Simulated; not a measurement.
# Cd2Cr4O8, PBE: a self-consistent calculation at fixed positions

Program: an electronic-structure code (development build), plane waves with its own PAW datasets. The cell is a slab in vacuum. It was generated, and needn't be a real material.

## Input

Lengths are in Å, energies in eV and positions fractional. Keys for the starting density, mixing and convergence are left out.

```yaml
crystal:
  lattice:
    - [6.052801, 0.0, 0.0]
    - [3.05262, 5.11086, 0.0]
    - [0.0, 0.0, 12.345532]
  atoms:
    - { symbol: Cd, position: [0.205836, 0.206608, 0.238272] }
    - { symbol: Cd, position: [0.592133, 0.483934, 0.338176] }
    - { symbol: Cr, position: [0.686492, 0.648473, 0.080009] }
    - { symbol: Cr, position: [0.232799, 0.651381, 0.094511] }
    - { symbol: Cr, position: [0.852692, 0.879963, 0.284816] }
    - { symbol: Cr, position: [0.721909, 0.18252, 0.082485] }
    - { symbol: O, position: [0.702396, 0.702412, 0.367432] }
    - { symbol: O, position: [0.562625, 0.008354, 0.173147] }
    - { symbol: O, position: [0.546929, 0.529374, 0.184654] }
    - { symbol: O, position: [0.994024, 0.564195, 0.167381] }
    - { symbol: O, position: [0.179727, 0.67157, 0.385678] }
    - { symbol: O, position: [0.99584, 0.026522, 0.18805] }
    - { symbol: O, position: [0.717853, 0.144047, 0.392435] }
    - { symbol: O, position: [0.885546, 0.868443, 0.017547] }
kpoints:
  mp_grid: { grid: [4, 4, 1], shift: [0.5, 0.5, 0.0] }
magnetization:
  spin_polarized: false
scf:
  occupations: { method: fermi_dirac }
  lower_state_search: "off"
hamiltonian:
  pseudopotentials: { kind: paw }
  xc: pbe
basis:
  ecutwfc: 420
```

## Result

- Free energy: -34545.5176 eV per cell, -2467.5370 eV per atom (its zero depends on the PAW datasets)
- Energy extrapolated to zero smearing: -34545.1929 eV per cell
- Valence electrons: 144
- k-points at the start of the run: 8
- Spin: not polarised

Electrons near each atom are the smooth valence density's integral over a sphere (radii in Å: Cd 1.40, Cr 1.40, O 0.95). The spheres may overlap, only waves up to 11 Å⁻¹ are summed, and the values aren't ionic charges.

| Atom | Electrons |
|---|---|
| Cd 1 | 18.90 |
| Cd 2 | 19.87 |
| Cr 3 | 13.51 |
| Cr 4 | 13.42 |
| Cr 5 | 13.88 |
| Cr 6 | 13.90 |
| O 7 | 5.66 |
| O 8 | 5.66 |
| O 9 | 5.76 |
| O 10 | 5.70 |
| O 11 | 5.39 |
| O 12 | 5.70 |
| O 13 | 5.59 |
| O 14 | 5.63 |

Long-wave Fourier components of the smooth valence density, as the integral over the cell of the density times exp(-iG·r), in electrons:

| h k l | d, Å | Re | Im |
|---|---|---|---|
| 0 0 1 | 12.345 | 26.0 | -104 |
| 0 0 2 | 6.173 | -26.0 | -16.2 |
| 1 1 0 | 5.220 | 14.7 | 11.4 |
| 1 0 0 | 5.197 | -3.56 | 26.5 |
| 0 1 0 | 5.111 | -9.56 | 10.1 |
| 1 1 1 | 4.808 | 2.27 | 0.22 |
| 1 1 -1 | 4.808 | -4.13 | 11.4 |
| 1 0 1 | 4.790 | 18.9 | 5.55 |
| 1 0 -1 | 4.790 | -7.00 | 0.58 |
| 0 1 1 | 4.722 | 4.81 | 11.9 |
| 0 1 -1 | 4.722 | 2.42 | -0.30 |
| 0 0 3 | 4.115 | 11.5 | -19.4 |
| 1 1 2 | 3.986 | 14.6 | 15.4 |
| 1 1 -2 | 3.986 | 10.8 | 2.67 |

This state isn't known to be the ground state. Spin polarisation was switched off, and a magnetic state may lie much lower.
